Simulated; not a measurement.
# Ag3Co3Yb3, PBE +U: a self-consistent calculation at fixed positions

Program: an electronic-structure code (development build), plane waves with its own PAW datasets. The cell is a known structure type with other elements put in, at an estimated volume. It was generated, and needn't be a real material.

## Input

Lengths are in Å, energies in eV and positions fractional. Keys for the starting density, mixing and convergence are left out.

```yaml
crystal:
  lattice:
    - [2.19532001, 3.80240266, 0.0]
    - [-2.19532001, 3.80240266, 0.0]
    - [0.0, 0.0, 9.96231849]
  atoms:
    - { symbol: Ag, position: [0.3333, 0.3334, 0.1849] }
    - { symbol: Ag, position: [0.3334, 0.3333, 0.8151] }
    - { symbol: Co, position: [0.3333, 0.3334, 0.5], spin: 3.0 }
    - { symbol: Yb, position: [0.0, 0.0, 0.33333], spin: 1.0 }
    - { symbol: Yb, position: [0.0, 0.0, 0.66667], spin: 1.0 }
    - { symbol: Yb, position: [0.0, 0.0, 0.0], spin: 1.0 }
    - { symbol: Ag, position: [0.6667, 0.6666, 0.5] }
    - { symbol: Co, position: [0.6667, 0.6666, 0.14605], spin: 3.0 }
    - { symbol: Co, position: [0.6666, 0.6667, 0.85395], spin: 3.0 }
kpoints:
  mp_grid: { grid: [5, 5, 2], shift: [0.0, 0.0, 0.0] }
magnetization:
  spin_polarized: true
scf:
  occupations: { method: cold, width: 0.2878 }
  lower_state_search: full
hamiltonian:
  pseudopotentials: { kind: paw }
  xc: pbe
  hubbard:
    projectors: all-electron-ortho-atomic
    sites:
      - { species: Co, l: d, u_eff: 2.43 }
      - { species: Yb, l: f, u_eff: 5.44 }
basis:
  ecutwfc: 420
```

## Result

- Free energy: -79528.3440 eV per cell, -8836.4827 eV per atom (its zero depends on the PAW datasets)
- Energy extrapolated to zero smearing: -79528.3494 eV per cell
- Valence electrons: 180
- k-points at the start of the run: 26
- Spin: collinear
- Total spin moment of the cell: about 1.8 μB

Electrons near each atom are the smooth valence density's integral over a sphere (radii in Å: Ag 1.40, Co 1.39, Yb 1.40). The spheres may overlap, only waves up to 11 Å⁻¹ are summed, and the values aren't ionic charges. The spin moments are the program's own, from other spheres that don't overlap.

| Atom | Electrons | Spin moment, μB |
|---|---|---|
| Ag 1 | 18.35 | 0.02 |
| Ag 2 | 18.35 | 0.02 |
| Co 3 | 16.53 | -1.77 |
| Yb 4 | 22.29 | 0.01 |
| Yb 5 | 22.29 | 0.01 |
| Yb 6 | 22.24 | -0.02 |
| Ag 7 | 18.30 | -0.02 |
| Co 8 | 16.48 | 1.82 |
| Co 9 | 16.48 | 1.82 |

Long-wave Fourier components of the smooth valence density, as its integral over the cell times exp(-iG·r), in electrons:

| h k l | d, Å | Re | Im |
|---|---|---|---|
| 0 0 1 | 9.962 | -0.18 | 0.00 |
| 0 0 2 | 4.981 | 1.29 | 0.00 |
| 0 1 0 | 3.802 | 13.1 | -0.54 |
| 1 0 0 | 3.802 | 13.1 | -0.54 |
| 1 1 0 | 3.802 | 13.1 | 0.55 |
| 0 1 1 | 3.552 | 0.00 | 4.24 |
| 0 1 -1 | 3.552 | -0.05 | 4.23 |
| 1 0 1 | 3.552 | -0.07 | 4.23 |
| 1 0 -1 | 3.552 | -0.02 | 4.24 |
| 1 1 1 | 3.552 | -0.01 | -4.21 |
| 1 1 -1 | 3.552 | -0.01 | -4.21 |
| 0 0 3 | 3.321 | -24.1 | 0.00 |
| 0 1 2 | 3.022 | -0.68 | 9.34 |
| 0 1 -2 | 3.022 | -0.73 | 9.32 |

This state isn't known to be the ground state.
